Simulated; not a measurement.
# Cu4Dy4, a composed functional: a self-consistent calculation at fixed positions

Program: an electronic-structure code (development build), plane waves with its own PAW datasets. The cell is strained, with displaced atoms. It was generated, and needn't be a real material.

## Input

Lengths are in Å, energies in eV and positions fractional. Keys for the starting density, mixing and convergence are left out.

```yaml
crystal:
  lattice:
    - [3.453293, 3.421098, -3.459233]
    - [-3.450065, 3.393039, 3.4344]
    - [3.417887, -0.010802, 3.413024]
  atoms:
    - { symbol: Cu, position: [0.94466, 0.996419, 0.979383] }
    - { symbol: Cu, position: [0.515243, 0.51112, 0.978441] }
    - { symbol: Cu, position: [0.723426, 0.233265, 0.505316] }
    - { symbol: Cu, position: [0.27201, 0.789105, 0.481127] }
    - { symbol: Dy, position: [0.259881, 0.253802, 0.492701] }
    - { symbol: Dy, position: [0.752277, 0.728351, 0.492361] }
    - { symbol: Dy, position: [0.515697, 0.024506, 0.012748] }
    - { symbol: Dy, position: [0.99809, 0.49969, 0.99009] }
kpoints:
  mp_grid: { grid: [3, 3, 4], shift: [0.0, 0.5, 0.5] }
magnetization:
  spin_polarized: false
scf:
  occupations: { method: gaussian, width: 0.0556 }
  lower_state_search: "off"
hamiltonian:
  pseudopotentials: { kind: paw }
  xc:
    exchange: { pbe: { weight: 1.0, kappa: 0.568, mu: 0.1065 } }
    correlation: lda
basis:
  ecutwfc: 420
```

## Result

- Free energy: -68553.0130 eV per cell, -8569.1266 eV per atom (its zero depends on the PAW datasets)
- Energy extrapolated to zero smearing: -68552.8509 eV per cell
- Valence electrons: 156
- k-points at the start of the run: 18
- Spin: not polarised

Electrons near each atom are the smooth valence density's integral over a sphere (radii in Å: Cu 1.40, Dy 1.40). The spheres may overlap, only waves up to 11 Å⁻¹ are summed, and the values aren't ionic charges.

| Atom | Electrons |
|---|---|
| Cu 1 | 18.57 |
| Cu 2 | 18.56 |
| Cu 3 | 18.60 |
| Cu 4 | 18.53 |
| Dy 5 | 18.00 |
| Dy 6 | 17.99 |
| Dy 7 | 18.06 |
| Dy 8 | 18.00 |

Long-wave Fourier components of the smooth valence density, as its integral over the cell times exp(-iG·r), in electrons:

| h k l | d, Å | Re | Im |
|---|---|---|---|
| 1 0 0 | 5.602 | -7.05 | 9.52 |
| 0 1 0 | 5.571 | 3.21 | -1.64 |
| 1 -1 0 | 4.878 | -0.94 | -2.04 |
| 0 0 1 | 4.830 | -0.22 | 1.23 |
| 1 0 -1 | 3.663 | 7.86 | 6.36 |
| 0 1 -1 | 3.658 | -5.32 | 2.23 |
| 1 0 1 | 3.653 | 1.56 | 10.4 |
| 0 1 1 | 3.641 | -1.32 | -2.59 |
| 1 -1 1 | 3.435 | 4.45 | 13.1 |
| 1 -1 -1 | 3.430 | 6.33 | 4.58 |
| 1 1 0 | 3.407 | 4.13 | 4.18 |
| 2 -1 0 | 2.942 | 1.47 | 10.2 |
| 1 -2 0 | 2.928 | -9.33 | 0.82 |
| 2 0 0 | 2.801 | -2.37 | 5.34 |

This state isn't known to be the ground state.
